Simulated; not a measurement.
# Co4Se4, r2SCAN: a self-consistent calculation at fixed positions

Program: an electronic-structure code (development build), plane waves with its own PAW datasets. The cell is a known structure type with other elements put in, at an estimated volume. It was generated, and needn't be a real material.

## Input

Lengths are in Å, energies in eV and positions fractional. Keys for the starting density, mixing and convergence are left out.

```yaml
crystal:
  lattice:
    - [3.588209, 0.0, 0.0]
    - [-1.794104, 3.107484, 0.0]
    - [0.0, 0.0, 15.233142]
  atoms:
    - { symbol: Co, position: [0.3333, 0.6667, 0.9], spin: 3.0 }
    - { symbol: Co, position: [0.6666, 0.3333, 0.4], spin: 3.0 }
    - { symbol: Co, position: [0.3333, 0.6667, 0.6], spin: 3.0 }
    - { symbol: Co, position: [0.6667, 0.3334, 0.1], spin: 3.0 }
    - { symbol: Se, position: [0.3333, 0.6667, 0.177] }
    - { symbol: Se, position: [0.6666, 0.3333, 0.677] }
    - { symbol: Se, position: [0.3333, 0.6667, 0.323] }
    - { symbol: Se, position: [0.6667, 0.3334, 0.823] }
kpoints:
  mp_grid: { grid: [6, 6, 2], shift: [0.0, 0.0, 0.5] }
magnetization:
  spin_polarized: true
scf:
  occupations: { method: gaussian, width: 0.0428 }
hamiltonian:
  pseudopotentials: { kind: paw }
  xc: r2scan
basis:
  ecutwfc: 500
```

## Result

- Free energy: -42434.2788 eV per cell, -5304.2849 eV per atom (its zero depends on the PAW datasets)
- Energy extrapolated to zero smearing: -42434.2772 eV per cell
- Valence electrons: 132
- k-points at the start of the run: 21
- Spin: collinear
- Total spin moment of the cell: about 6.2 μB

Electrons near each atom are the smooth valence density's integral over a sphere (radii in Å: Co 1.39, Se 1.40). The spheres may overlap, only waves up to 11 Å⁻¹ are summed, and the values aren't ionic charges. The spin moments are the program's own, from other spheres that don't overlap.

| Atom | Electrons | Spin moment, μB |
|---|---|---|
| Co 1 | 16.36 | 1.58 |
| Co 2 | 16.36 | 1.58 |
| Co 3 | 16.36 | 1.58 |
| Co 4 | 16.36 | 1.58 |
| Se 5 | 15.36 | -0.06 |
| Se 6 | 15.36 | -0.06 |
| Se 7 | 15.36 | -0.06 |
| Se 8 | 15.36 | -0.06 |

Long-wave Fourier components of the smooth valence density, as its integral over the cell times exp(-iG·r), in electrons:

| h k l | d, Å | Re | Im |
|---|---|---|---|
| 0 0 2 | 7.617 | -16.4 | 0.00 |
| 0 0 4 | 3.808 | -58.3 | 0.00 |
| 0 1 0 | 3.107 | -47.8 | 0.01 |
| 1 0 0 | 3.107 | -47.8 | -0.01 |
| 1 -1 0 | 3.107 | -47.8 | -0.01 |
| 0 1 1 | 3.045 | 8.09 | 0.00 |
| 0 1 -1 | 3.045 | -8.10 | 0.01 |
| 1 0 1 | 3.045 | -8.09 | 0.00 |
| 1 0 -1 | 3.045 | 8.10 | 0.01 |
| 1 -1 1 | 3.045 | 8.10 | 0.00 |
| 1 -1 -1 | 3.045 | -8.10 | 0.00 |
| 0 1 2 | 2.877 | 5.25 | 0.00 |
| 0 1 -2 | 2.877 | 5.25 | 0.00 |
| 1 0 2 | 2.877 | 5.25 | 0.00 |

This state isn't known to be the ground state.
